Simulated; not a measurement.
# K10Mo2, PBE: a self-consistent calculation at fixed positions

Program: an electronic-structure code (development build), plane waves with its own PAW datasets. The cell is a known structure type with other elements put in, then strained and with its atoms displaced. It was generated, and needn't be a real material.

## Input

Lengths are in Å, energies in eV and positions fractional. Keys for the starting density, mixing and convergence are left out.

```yaml
crystal:
  lattice:
    - [6.356542, 0.002163, -0.000778]
    - [-3.176398, 5.501364, 0.002144]
    - [-0.001403, 0.003655, 11.456947]
  atoms:
    - { symbol: K, position: [0.314535, 0.32294, 0.246836] }
    - { symbol: K, position: [0.995304, 0.323175, 0.755831] }
    - { symbol: K, position: [0.660709, 0.998611, 0.257327] }
    - { symbol: K, position: [0.668178, 0.675359, 0.749356] }
    - { symbol: K, position: [0.988693, 0.660226, 0.244175] }
    - { symbol: K, position: [0.341589, 0.004522, 0.751957] }
    - { symbol: K, position: [0.997132, 0.999364, 0.994198] }
    - { symbol: K, position: [0.992346, 0.987529, 0.499075] }
    - { symbol: Mo, position: [0.324999, 0.662365, 0.504875] }
    - { symbol: Mo, position: [0.668411, 0.331107, 0.996744] }
    - { symbol: K, position: [0.322418, 0.663834, 0.010068] }
    - { symbol: K, position: [0.667809, 0.315644, 0.506781] }
kpoints:
  mp_grid: { grid: [3, 3, 2], shift: [0.5, 0.0, 0.5] }
magnetization:
  spin_polarized: false
scf:
  occupations: { method: fermi_dirac }
  lower_state_search: "off"
hamiltonian:
  pseudopotentials: { kind: paw }
  xc: pbe
basis:
  ecutwfc: 420
```

## Result

- Free energy: -25274.0067 eV per cell, -2106.1672 eV per atom (its zero depends on the PAW datasets)
- Energy extrapolated to zero smearing: -25273.5742 eV per cell
- Valence electrons: 118
- k-points at the start of the run: 9
- Spin: not polarised

Electrons near each atom are the smooth valence density's integral over a sphere (radii in Å: K 1.40, Mo 1.40). The spheres may overlap, only waves up to 11 Å⁻¹ are summed, and the values aren't ionic charges.

| Atom | Electrons |
|---|---|
| K 1 | 7.90 |
| K 2 | 7.91 |
| K 3 | 7.90 |
| K 4 | 7.90 |
| K 5 | 7.90 |
| K 6 | 7.91 |
| K 7 | 7.91 |
| K 8 | 7.90 |
| Mo 9 | 12.27 |
| Mo 10 | 12.28 |
| K 11 | 7.90 |
| K 12 | 7.90 |

Long-wave Fourier components of the smooth valence density, as its integral over the cell times exp(-iG·r), in electrons:

| h k l | d, Å | Re | Im |
|---|---|---|---|
| 0 0 1 | 11.457 | 0.46 | 0.79 |
| 0 0 2 | 5.729 | 9.22 | -0.67 |
| 1 0 0 | 5.506 | -3.16 | 0.47 |
| 1 -1 0 | 5.503 | -6.00 | 0.85 |
| 0 1 0 | 5.502 | -3.16 | -0.62 |
| 1 0 1 | 4.963 | -0.42 | 6.10 |
| 1 0 -1 | 4.962 | 1.53 | 7.61 |
| 0 1 1 | 4.961 | -0.44 | -7.16 |
| 1 -1 -1 | 4.961 | 0.22 | -7.81 |
| 1 -1 1 | 4.959 | 0.52 | -7.76 |
| 0 1 -1 | 4.959 | -1.37 | -8.33 |
| 1 0 2 | 3.970 | -4.43 | 0.66 |
| 0 1 2 | 3.970 | -2.27 | 2.49 |
| 1 -1 -2 | 3.970 | -4.86 | -1.14 |

This state isn't known to be the ground state.
